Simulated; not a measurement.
# NiAlF5, PBE +U: a self-consistent calculation at fixed positions

Program: an electronic-structure code (development build), plane waves with its own PAW datasets. The cell is a known structure type with other elements put in, then strained and with its atoms displaced. It was generated, and needn't be a real material.

## Input

Lengths are in Å, energies in eV and positions fractional. Keys for the starting density, mixing and convergence are left out.

```yaml
crystal:
  lattice:
    - [-0.006782, -0.009105, 3.473723]
    - [3.567113, -3.021306, 1.737773]
    - [3.541304, 2.98262, -1.751686]
  atoms:
    - { symbol: Ni, position: [0.976065, 0.001783, 0.993996], spin: 2.0 }
    - { symbol: Al, position: [0.043553, 0.499071, 0.534985] }
    - { symbol: F, position: [0.989323, 0.718883, 0.778421] }
    - { symbol: F, position: [0.010015, 0.255268, 0.236403] }
    - { symbol: F, position: [0.515992, 0.473282, 0.505686] }
    - { symbol: F, position: [0.699337, 0.783502, 0.232114] }
    - { symbol: F, position: [0.256555, 0.233573, 0.740569] }
kpoints:
  mp_grid: { grid: [6, 4, 4], shift: [0.0, 0.5, 0.5] }
magnetization:
  spin_polarized: true
scf:
  occupations: { method: methfessel_paxton, width: 0.2331 }
hamiltonian:
  pseudopotentials: { kind: paw }
  xc: pbe
  hubbard:
    projectors: all-electron-ortho-atomic
    sites:
      - { species: Ni, l: d, u_eff: 5.85 }
      - { species: F, l: p, u_eff: 0.0 }
    v: [{ species: [Ni, F], l: [d, p], v: 0.61, r_cut: 2.122 }]
basis:
  ecutwfc: 420
```

## Result

- Free energy: -10420.2897 eV per cell, -1488.6128 eV per atom (its zero depends on the PAW datasets)
- Energy extrapolated to zero smearing: -10420.2897 eV per cell
- Valence electrons: 56
- k-points at the start of the run: 48
- Spin: collinear
- Total spin moment of the cell: about 2.0 μB

Electrons near each atom are the smooth valence density's integral over a sphere (radii in Å: Ni 1.38, Al 1.40, F 0.96). The spheres may overlap, only waves up to 11 Å⁻¹ are summed, and the values aren't ionic charges. The spin moments are the program's own, from other spheres that don't overlap.

| Atom | Electrons | Spin moment, μB |
|---|---|---|
| Ni 1 | 17.80 | 1.66 |
| Al 2 | 7.64 | 0.00 |
| F 3 | 6.89 | 0.02 |
| F 4 | 6.83 | 0.03 |
| F 5 | 6.89 | 0.00 |
| F 6 | 6.78 | 0.05 |
| F 7 | 6.93 | 0.03 |

Long-wave Fourier components of the smooth valence density, as its integral over the cell times exp(-iG·r), in electrons:

| h k l | d, Å | Re | Im |
|---|---|---|---|
| 0 1 0 | 4.607 | 8.38 | -1.52 |
| 0 0 1 | 4.558 | 9.80 | 0.97 |
| 0 1 1 | 3.554 | 20.7 | 0.94 |
| 1 0 -1 | 3.126 | 9.73 | 0.73 |
| 1 1 0 | 3.116 | 5.37 | 1.29 |
| 1 1 -1 | 3.012 | 18.7 | 2.14 |
| 1 0 0 | 2.999 | 17.2 | 2.15 |
| 0 1 -1 | 2.997 | 19.0 | 3.47 |
| 0 2 0 | 2.304 | -1.58 | 0.76 |
| 1 -1 -1 | 2.302 | -4.88 | 2.44 |
| 1 2 0 | 2.300 | -2.80 | -1.07 |
| 1 0 -2 | 2.296 | -0.48 | 0.21 |
| 1 1 1 | 2.282 | -2.72 | 1.34 |
| 0 0 2 | 2.279 | -1.68 | -0.30 |

This state isn't known to be the ground state.
